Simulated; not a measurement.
# Ga3Mg3Tm3, r2SCAN: a self-consistent calculation at fixed positions

Program: an electronic-structure code (development build), plane waves with its own PAW datasets. The cell is a known structure type with other elements put in, at an estimated volume. It was generated, and needn't be a real material.

## Input

Lengths are in Å, energies in eV and positions fractional. Keys for the starting density, mixing and convergence are left out.

```yaml
crystal:
  lattice:
    - [7.223931, 0.0, 0.0]
    - [-3.611965, 6.256112, 0.0]
    - [0.0, 0.0, 4.367428]
  atoms:
    - { symbol: Ga, position: [0.3333, 0.6667, 0.5] }
    - { symbol: Ga, position: [0.6667, 0.3333, 0.5] }
    - { symbol: Ga, position: [0.0, 0.0, 0.0] }
    - { symbol: Mg, position: [0.2415, 0.0, 0.5] }
    - { symbol: Mg, position: [0.7585, 0.7585, 0.5] }
    - { symbol: Mg, position: [0.0, 0.2415, 0.5] }
    - { symbol: Tm, position: [0.57829, 0.0, 0.0] }
    - { symbol: Tm, position: [0.42171, 0.42171, 0.0] }
    - { symbol: Tm, position: [0.0, 0.57829, 0.0] }
kpoints:
  mp_grid: { grid: [3, 3, 4], shift: [0.0, 0.0, 0.0] }
magnetization:
  spin_polarized: false
scf:
  occupations: { method: tetrahedron }
hamiltonian:
  pseudopotentials: { kind: paw }
  xc: r2scan
basis:
  ecutwfc: 500
```

## Result

- Free energy: -55919.6029 eV per cell, -6213.2892 eV per atom (its zero depends on the PAW datasets)
- Valence electrons: 138
- k-points at the start of the run: 19 (the crystal's symmetry wasn't imposed)
- Spin: not polarised

Electrons near each atom are the smooth valence density's integral over a sphere (radii in Å: Ga 1.40, Mg 1.40, Tm 1.40). The spheres may overlap, only waves up to 11 Å⁻¹ are summed, and the values aren't ionic charges.

| Atom | Electrons |
|---|---|
| Ga 1 | 12.18 |
| Ga 2 | 12.18 |
| Ga 3 | 12.22 |
| Mg 4 | 8.99 |
| Mg 5 | 8.99 |
| Mg 6 | 8.99 |
| Tm 7 | 20.87 |
| Tm 8 | 20.87 |
| Tm 9 | 20.87 |

Long-wave Fourier components of the smooth valence density, as its integral over the cell times exp(-iG·r), in electrons:

| h k l | d, Å | Re | Im |
|---|---|---|---|
| 0 1 0 | 6.256 | -5.79 | 0.00 |
| 1 0 0 | 6.256 | -5.79 | 0.00 |
| 1 -1 0 | 6.256 | -5.81 | 0.00 |
| 0 0 1 | 4.367 | 20.7 | -0.01 |
| 1 1 0 | 3.612 | 2.46 | 16.3 |
| 1 -2 0 | 3.612 | 2.46 | 16.3 |
| 2 -1 0 | 3.612 | 2.46 | -16.3 |
| 0 1 1 | 3.581 | -1.63 | 0.00 |
| 0 1 -1 | 3.581 | -1.63 | 0.00 |
| 1 0 1 | 3.581 | -1.63 | 0.00 |
| 1 0 -1 | 3.581 | -1.63 | 0.00 |
| 1 -1 1 | 3.581 | -1.62 | 0.00 |
| 1 -1 -1 | 3.581 | -1.62 | 0.00 |
| 0 2 0 | 3.128 | 26.8 | 0.00 |

This state isn't known to be the ground state.
